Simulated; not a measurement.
# ZnSnNa2S4, r2SCAN0: a self-consistent calculation at fixed positions

Program: an electronic-structure code (development build), plane waves with its own PAW datasets. The cell is a known structure type with other elements put in, then strained and with its atoms displaced. It was generated, and needn't be a real material.

## Input

Lengths are in Å, energies in eV and positions fractional. Keys for the starting density, mixing and convergence are left out.

```yaml
crystal:
  lattice:
    - [4.813372, 4.698491, 0.040876]
    - [4.556787, -4.445692, -0.0414]
    - [4.692511, 0.085758, -4.695717]
  atoms:
    - { symbol: Zn, position: [0.030607, 0.041668, 0.466584] }
    - { symbol: Sn, position: [0.270021, 0.706167, 0.999766] }
    - { symbol: Na, position: [0.823868, 0.17323, 0.99402] }
    - { symbol: Na, position: [0.529392, 0.470582, 0.509629] }
    - { symbol: S, position: [0.597237, 0.868409, 0.955685] }
    - { symbol: S, position: [0.13218, 0.361664, 0.077673] }
    - { symbol: S, position: [0.35455, 0.009145, 0.555631] }
    - { symbol: S, position: [0.951554, 0.678139, 0.40499] }
kpoints:
  mp_grid: { grid: [2, 2, 2], shift: [0, 0, 0] }
magnetization:
  spin_polarized: false
scf:
  occupations: { method: fermi_dirac }
hamiltonian:
  pseudopotentials: { kind: paw }
  xc: r2scan0
basis:
  ecutwfc: 500
```

## Result

The hybrid ran on the mesh above. Its free energy and density were then corrected to a 4×4×4 mesh, by adding the change that an r2SCAN run showed between the two meshes.

- Free energy: -15967.8036 eV per cell, -1995.9754 eV per atom (its zero depends on the PAW datasets)
- Valence electrons: 68
- k-points at the start of the run: 8
- Spin: not polarised

Electrons near each atom are the smooth valence density's integral over a sphere (radii in Å: Zn 1.40, Sn 1.40, Na 1.40, S 1.32). The spheres may overlap, only waves up to 11 Å⁻¹ are summed, and the values aren't ionic charges.

| Atom | Electrons |
|---|---|
| Zn 1 | 11.28 |
| Sn 2 | 12.81 |
| Na 3 | 8.19 |
| Na 4 | 8.19 |
| S 5 | 5.43 |
| S 6 | 5.80 |
| S 7 | 5.41 |
| S 8 | 5.39 |

Long-wave Fourier components of the smooth valence density, as its integral over the cell times exp(-iG·r), in electrons:

| h k l | d, Å | Re | Im |
|---|---|---|---|
| 1 0 0 | 5.497 | 5.52 | -7.89 |
| 1 0 1 | 5.438 | -3.21 | -10.5 |
| 0 1 1 | 5.302 | -4.18 | 7.51 |
| 0 1 0 | 5.234 | 5.72 | 3.64 |
| 0 0 1 | 4.695 | 1.11 | -3.22 |
| 1 1 1 | 4.680 | 1.04 | 5.92 |
| 1 -1 0 | 4.566 | -0.30 | 8.82 |
| 2 0 1 | 3.362 | -29.2 | 0.54 |
| 1 1 2 | 3.318 | 21.0 | -0.47 |
| 1 1 0 | 3.311 | 19.8 | -3.33 |
| 1 -1 -1 | 3.303 | -24.9 | 23.8 |
| 1 -1 1 | 3.245 | -24.9 | 18.9 |
| 0 2 1 | 3.182 | -28.0 | 0.26 |
| 2 1 1 | 2.864 | 5.59 | 0.05 |

This state isn't known to be the ground state.
